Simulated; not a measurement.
# Rb2ScF6Na, PBEsol: a self-consistent calculation at fixed positions

Program: an electronic-structure code (development build), plane waves with its own PAW datasets. The cell is a known structure type with other elements put in, at an estimated volume. It was generated, and needn't be a real material.

## Input

Lengths are in Å, energies in eV and positions fractional. Keys for the starting density, mixing and convergence are left out.

```yaml
crystal:
  lattice:
    - [0.0, 4.287208, 4.287208]
    - [4.287208, 0.0, 4.287208]
    - [4.287208, 4.287208, 0.0]
  atoms:
    - { symbol: Rb, position: [0.25, 0.25, 0.25] }
    - { symbol: Rb, position: [0.75, 0.75, 0.75] }
    - { symbol: Sc, position: [0.0, 0.0, 0.0] }
    - { symbol: F, position: [0.7658, 0.2342, 0.2342] }
    - { symbol: F, position: [0.2342, 0.7658, 0.2342] }
    - { symbol: F, position: [0.2342, 0.7658, 0.7658] }
    - { symbol: F, position: [0.7658, 0.2342, 0.7658] }
    - { symbol: F, position: [0.2342, 0.2342, 0.7658] }
    - { symbol: F, position: [0.7658, 0.7658, 0.2342] }
    - { symbol: Na, position: [0.5, 0.5, 0.5] }
kpoints:
  mp_grid: { grid: [4, 4, 4], shift: [0.0, 0.0, 0.0] }
magnetization:
  spin_polarized: false
scf:
  occupations: { method: fermi_dirac }
  lower_state_search: "off"
hamiltonian:
  pseudopotentials: { kind: paw }
  xc: pbesol
basis:
  ecutwfc: 420
```

## Result

- Free energy: -14840.3447 eV per cell, -1484.0345 eV per atom (its zero depends on the PAW datasets)
- Energy extrapolated to zero smearing: -14840.3447 eV per cell
- Valence electrons: 80
- k-points at the start of the run: 8
- Spin: not polarised

Electrons near each atom are the smooth valence density's integral over a sphere (radii in Å: Rb 1.40, Sc 1.40, F 0.96, Na 1.40). The spheres may overlap, only waves up to 11 Å⁻¹ are summed, and the values aren't ionic charges.

| Atom | Electrons |
|---|---|
| Rb 1 | 7.45 |
| Rb 2 | 7.45 |
| Sc 3 | 10.33 |
| F 4 | 6.71 |
| F 5 | 6.71 |
| F 6 | 6.71 |
| F 7 | 6.71 |
| F 8 | 6.71 |
| F 9 | 6.71 |
| Na 10 | 8.46 |

Long-wave Fourier components of the smooth valence density, as its integral over the cell times exp(-iG·r), in electrons:

| h k l | d, Å | Re | Im |
|---|---|---|---|
| 0 0 1 | 4.950 | 4.54 | 0.00 |
| 0 1 0 | 4.950 | 4.54 | 0.00 |
| 1 0 0 | 4.950 | 4.54 | 0.00 |
| 1 1 1 | 4.950 | 4.54 | 0.00 |
| 0 1 1 | 4.287 | 16.5 | 0.00 |
| 1 0 1 | 4.287 | 16.5 | 0.00 |
| 1 1 0 | 4.287 | 16.5 | 0.00 |
| 0 1 -1 | 3.031 | 10.8 | 0.00 |
| 1 0 -1 | 3.031 | 10.8 | 0.00 |
| 1 1 2 | 3.031 | 10.8 | 0.00 |
| 1 2 1 | 3.031 | 10.8 | 0.00 |
| 1 -1 0 | 3.031 | 10.8 | 0.00 |
| 2 1 1 | 3.031 | 10.8 | 0.00 |
| 0 1 2 | 2.585 | -1.71 | 0.00 |

This state isn't known to be the ground state.
